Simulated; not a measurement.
# Rb2GeCl6, LDA with spin-orbit coupling: a self-consistent calculation at fixed positions

Program: an electronic-structure code (development build), plane waves with its own PAW datasets. The cell is a known structure type with other elements put in, then strained and with its atoms displaced. It was generated, and needn't be a real material.

## Input

Lengths are in Å, energies in eV and positions fractional. Keys for the starting density, mixing and convergence are left out.

```yaml
crystal:
  lattice:
    - [-0.022528, 5.09106, 5.09466]
    - [5.14354, -0.045869, 5.118001]
    - [5.081147, 5.052007, 0.016524]
  atoms:
    - { symbol: Rb, position: [0.249692, 0.24362, 0.250892] }
    - { symbol: Rb, position: [0.745634, 0.759692, 0.740418] }
    - { symbol: Ge, position: [0.007097, 0.009808, 0.993334] }
    - { symbol: Cl, position: [0.766031, 0.23606, 0.225042] }
    - { symbol: Cl, position: [0.226296, 0.778757, 0.220034] }
    - { symbol: Cl, position: [0.232599, 0.77347, 0.772959] }
    - { symbol: Cl, position: [0.768794, 0.225435, 0.76939] }
    - { symbol: Cl, position: [0.243987, 0.225234, 0.767548] }
    - { symbol: Cl, position: [0.779846, 0.764149, 0.229558] }
kpoints:
  mp_grid: { grid: [3, 3, 3], shift: [0.0, 0.5, 0.5] }
magnetization:
  noncollinear: true
  spin_orbit: true
scf:
  occupations: { method: methfessel_paxton, width: 0.0121 }
hamiltonian:
  pseudopotentials: { kind: paw_fr }
  xc: lda
basis:
  ecutwfc: 420
```

## Result

- Free energy: -16834.9428 eV per cell, -1870.5492 eV per atom (its zero depends on the PAW datasets)
- Energy extrapolated to zero smearing: -16834.9428 eV per cell
- Valence electrons: 74
- k-points at the start of the run: 14
- Spin: spinor wavefunctions, with every site's spin moment under 0.01 μB

Electrons near each atom are the smooth valence density's integral over a sphere (radii in Å: Rb 1.40, Ge 1.40, Cl 1.28). The spheres may overlap, only waves up to 11 Å⁻¹ are summed, and the values aren't ionic charges.

| Atom | Electrons |
|---|---|
| Rb 1 | 7.42 |
| Rb 2 | 7.42 |
| Ge 3 | 13.11 |
| Cl 4 | 6.16 |
| Cl 5 | 6.19 |
| Cl 6 | 6.17 |
| Cl 7 | 6.16 |
| Cl 8 | 6.17 |
| Cl 9 | 6.16 |

Long-wave Fourier components of the smooth valence density, as the integral over the cell of the density times exp(-iG·r), in electrons:

| h k l | d, Å | Re | Im |
|---|---|---|---|
| 0 1 0 | 5.946 | 17.8 | -0.73 |
| 1 0 0 | 5.910 | 16.2 | -0.58 |
| 1 1 1 | 5.875 | 16.8 | -0.75 |
| 0 0 1 | 5.850 | 16.7 | 0.56 |
| 0 1 1 | 5.123 | 10.2 | 0.49 |
| 1 1 0 | 5.098 | 9.99 | -1.13 |
| 1 0 1 | 5.094 | 10.2 | -1.71 |
| 1 -1 0 | 3.643 | 12.4 | -1.04 |
| 1 2 1 | 3.628 | 12.3 | -0.50 |
| 0 1 -1 | 3.606 | 12.4 | -1.60 |
| 2 1 1 | 3.601 | 12.2 | -0.31 |
| 1 0 -1 | 3.600 | 12.2 | -0.46 |
| 1 1 2 | 3.583 | 12.5 | -0.30 |
| 0 2 1 | 3.107 | 8.48 | -0.54 |

This state isn't known to be the ground state.
